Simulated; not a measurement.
# FeKF3Si8Ag8Gd4, a composed functional: a self-consistent calculation at fixed positions

Program: an electronic-structure code (development build), plane waves with its own PAW datasets. The cell is a stack of two films. It was generated, and needn't be a real material.

## Input

Lengths are in Å, energies in eV and positions fractional. Keys for the starting density, mixing and convergence are left out.

```yaml
crystal:
  lattice:
    - [4.103712, -0.019129, 0.042772]
    - [-0.019129, 4.172727, 0.026834]
    - [0.272411, 0.170905, 26.192177]
  atoms:
    - { symbol: Fe, position: [0.860375, 0.104917, 0.038144] }
    - { symbol: K, position: [0.371907, 0.597074, 0.116244] }
    - { symbol: F, position: [0.353148, 0.104369, 0.039768] }
    - { symbol: F, position: [0.876636, 0.601627, 0.038678] }
    - { symbol: F, position: [0.870147, 0.116034, 0.117404] }
    - { symbol: Si, position: [0.128205, 0.605712, 0.241954] }
    - { symbol: Si, position: [0.646769, 0.113541, 0.446913] }
    - { symbol: Si, position: [0.134866, 0.611486, 0.650062] }
    - { symbol: Si, position: [0.631059, 0.095081, 0.855812] }
    - { symbol: Si, position: [0.631952, 0.097848, 0.345011] }
    - { symbol: Si, position: [0.133603, 0.607035, 0.550998] }
    - { symbol: Si, position: [0.640647, 0.101057, 0.753158] }
    - { symbol: Si, position: [0.123583, 0.590896, 0.961885] }
    - { symbol: Ag, position: [0.623987, 0.600727, 0.292433] }
    - { symbol: Ag, position: [0.142794, 0.106784, 0.499257] }
    - { symbol: Ag, position: [0.643591, 0.586936, 0.704221] }
    - { symbol: Ag, position: [0.12189, 0.105672, 0.906642] }
    - { symbol: Ag, position: [0.131556, 0.111854, 0.293092] }
    - { symbol: Ag, position: [0.618587, 0.59582, 0.496382] }
    - { symbol: Ag, position: [0.131764, 0.118305, 0.701931] }
    - { symbol: Ag, position: [0.627542, 0.600921, 0.908009] }
    - { symbol: Gd, position: [0.63017, 0.096777, 0.189345] }
    - { symbol: Gd, position: [0.141221, 0.59193, 0.396884] }
    - { symbol: Gd, position: [0.634339, 0.076286, 0.601964] }
    - { symbol: Gd, position: [0.13593, 0.5921, 0.804072] }
kpoints:
  mp_grid: { grid: [5, 4, 1], shift: [0.5, 0.5, 0.0] }
magnetization:
  spin_polarized: false
scf:
  occupations: { method: fermi_dirac, width: 0.0104 }
  lower_state_search: "off"
hamiltonian:
  pseudopotentials: { kind: paw }
  xc:
    exchange: { pbe: { weight: 1.0, kappa: 0.783, mu: 0.1972 } }
    correlation: { pbe: { weight: 1.0, beta: 0.0306 } }
basis:
  ecutwfc: 420
```

## Result

- Free energy: -111557.7928 eV per cell, -4462.3117 eV per atom (its zero depends on the PAW datasets)
- Energy extrapolated to zero smearing: -111557.7843 eV per cell
- Valence electrons: 302
- k-points at the start of the run: 10
- Spin: not polarised

Electrons near each atom are the smooth valence density's integral over a sphere (radii in Å: Fe 1.40, K 1.40, F 0.96, Si 1.40, Ag 1.40, Gd 1.40). The spheres may overlap, only waves up to 11 Å⁻¹ are summed, and the values aren't ionic charges.

| Atom | Electrons |
|---|---|
| Fe 1 | 15.49 |
| K 2 | 7.89 |
| F 3 | 6.69 |
| F 4 | 6.69 |
| F 5 | 6.74 |
| Si 6 | 3.54 |
| Si 7 | 3.57 |
| Si 8 | 3.55 |
| Si 9 | 3.53 |
| Si 10 | 3.51 |
| Si 11 | 3.52 |
| Si 12 | 3.60 |
| Si 13 | 3.20 |
| Ag 14 | 18.44 |
| Ag 15 | 18.44 |
| Ag 16 | 18.46 |
| Ag 17 | 18.36 |
| Ag 18 | 18.44 |
| Ag 19 | 18.44 |
| Ag 20 | 18.46 |
| Ag 21 | 18.37 |
| Gd 22 | 15.99 |
| Gd 23 | 15.83 |
| Gd 24 | 15.84 |
| Gd 25 | 15.84 |

Long-wave Fourier components of the smooth valence density, as its integral over the cell times exp(-iG·r), in electrons:

| h k l | d, Å | Re | Im |
|---|---|---|---|
| 0 0 1 | 26.186 | -7.84 | 6.24 |
| 0 0 2 | 13.093 | -1.32 | 8.41 |
| 0 0 3 | 8.729 | 8.34 | 7.02 |
| 0 0 4 | 6.547 | 21.8 | 3.56 |
| 0 0 5 | 5.237 | -72.4 | -14.3 |
| 0 0 6 | 4.364 | 2.28 | -19.4 |
| 0 1 0 | 4.172 | 6.97 | -12.2 |
| 0 1 1 | 4.129 | 3.65 | -16.8 |
| 0 1 -1 | 4.112 | 15.5 | 1.65 |
| 1 0 0 | 4.103 | 7.34 | 8.05 |
| 1 0 1 | 4.066 | 17.3 | 16.6 |
| 1 0 -1 | 4.041 | 3.79 | 5.69 |
| 0 1 2 | 3.990 | -13.1 | -38.2 |
| 0 1 -2 | 3.960 | 31.8 | 29.4 |

This state isn't known to be the ground state.
